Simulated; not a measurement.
# Rb2Br6W, PBE: a self-consistent calculation at fixed positions

Program: an electronic-structure code (development build), plane waves with its own PAW datasets. The cell is a slab in vacuum. It was generated, and needn't be a real material.

## Input

Lengths are in Å, energies in eV and positions fractional. Keys for the starting density, mixing and convergence are left out.

```yaml
crystal:
  lattice:
    - [7.019109, 0.0, 0.0]
    - [3.590335, 6.344653, 0.0]
    - [0.0, 0.0, 13.939052]
  atoms:
    - { symbol: Rb, position: [0.500197, 0.478275, 0.315062] }
    - { symbol: Rb, position: [0.826491, 0.826696, 0.105497] }
    - { symbol: Br, position: [0.480494, 0.979038, 0.311288] }
    - { symbol: Br, position: [0.328091, 0.313598, 0.11615] }
    - { symbol: Br, position: [0.853313, 0.318612, 0.106023] }
    - { symbol: Br, position: [0.010398, 0.974898, 0.319399] }
    - { symbol: Br, position: [0.013559, 0.45541, 0.31573] }
    - { symbol: Br, position: [0.314317, 0.846438, 0.114346] }
    - { symbol: W, position: [0.161952, 0.162614, 0.213026] }
kpoints:
  mp_grid: { grid: [3, 3, 1], shift: [0.5, 0.0, 0.0] }
magnetization:
  spin_polarized: false
scf:
  occupations: { method: fermi_dirac, width: 0.0338 }
  lower_state_search: "off"
hamiltonian:
  pseudopotentials: { kind: paw }
  xc: pbe
basis:
  ecutwfc: 420
```

## Result

- Free energy: -33626.5415 eV per cell, -3736.2824 eV per atom (its zero depends on the PAW datasets)
- Energy extrapolated to zero smearing: -33626.5129 eV per cell
- Valence electrons: 74
- k-points at the start of the run: 5
- Spin: not polarised

Electrons near each atom are the smooth valence density's integral over a sphere (radii in Å: Rb 1.40, Br 1.40, W 1.40). The spheres may overlap, only waves up to 11 Å⁻¹ are summed, and the values aren't ionic charges.

| Atom | Electrons |
|---|---|
| Rb 1 | 7.44 |
| Rb 2 | 7.44 |
| Br 3 | 6.23 |
| Br 4 | 6.23 |
| Br 5 | 6.21 |
| Br 6 | 6.13 |
| Br 7 | 6.25 |
| Br 8 | 6.21 |
| W 9 | 12.72 |

Long-wave Fourier components of the smooth valence density, as its integral over the cell times exp(-iG·r), in electrons:

| h k l | d, Å | Re | Im |
|---|---|---|---|
| 0 0 1 | 13.939 | 13.7 | -57.9 |
| 0 0 2 | 6.970 | -23.5 | -11.8 |
| 0 1 0 | 6.345 | 7.00 | -10.5 |
| 1 1 0 | 6.175 | -5.56 | -11.2 |
| 1 0 0 | 6.109 | 6.58 | -11.0 |
| 0 1 1 | 5.775 | -6.77 | -7.38 |
| 0 1 -1 | 5.775 | 13.2 | 4.49 |
| 1 1 1 | 5.646 | -13.9 | 3.08 |
| 1 1 -1 | 5.646 | 7.09 | -6.50 |
| 1 0 1 | 5.595 | -7.69 | -6.13 |
| 1 0 -1 | 5.595 | 13.8 | 4.40 |
| 0 1 2 | 4.692 | -6.41 | 3.79 |
| 0 1 -2 | 4.692 | -0.80 | 13.6 |
| 0 0 3 | 4.646 | 2.93 | -3.29 |

This state isn't known to be the ground state.
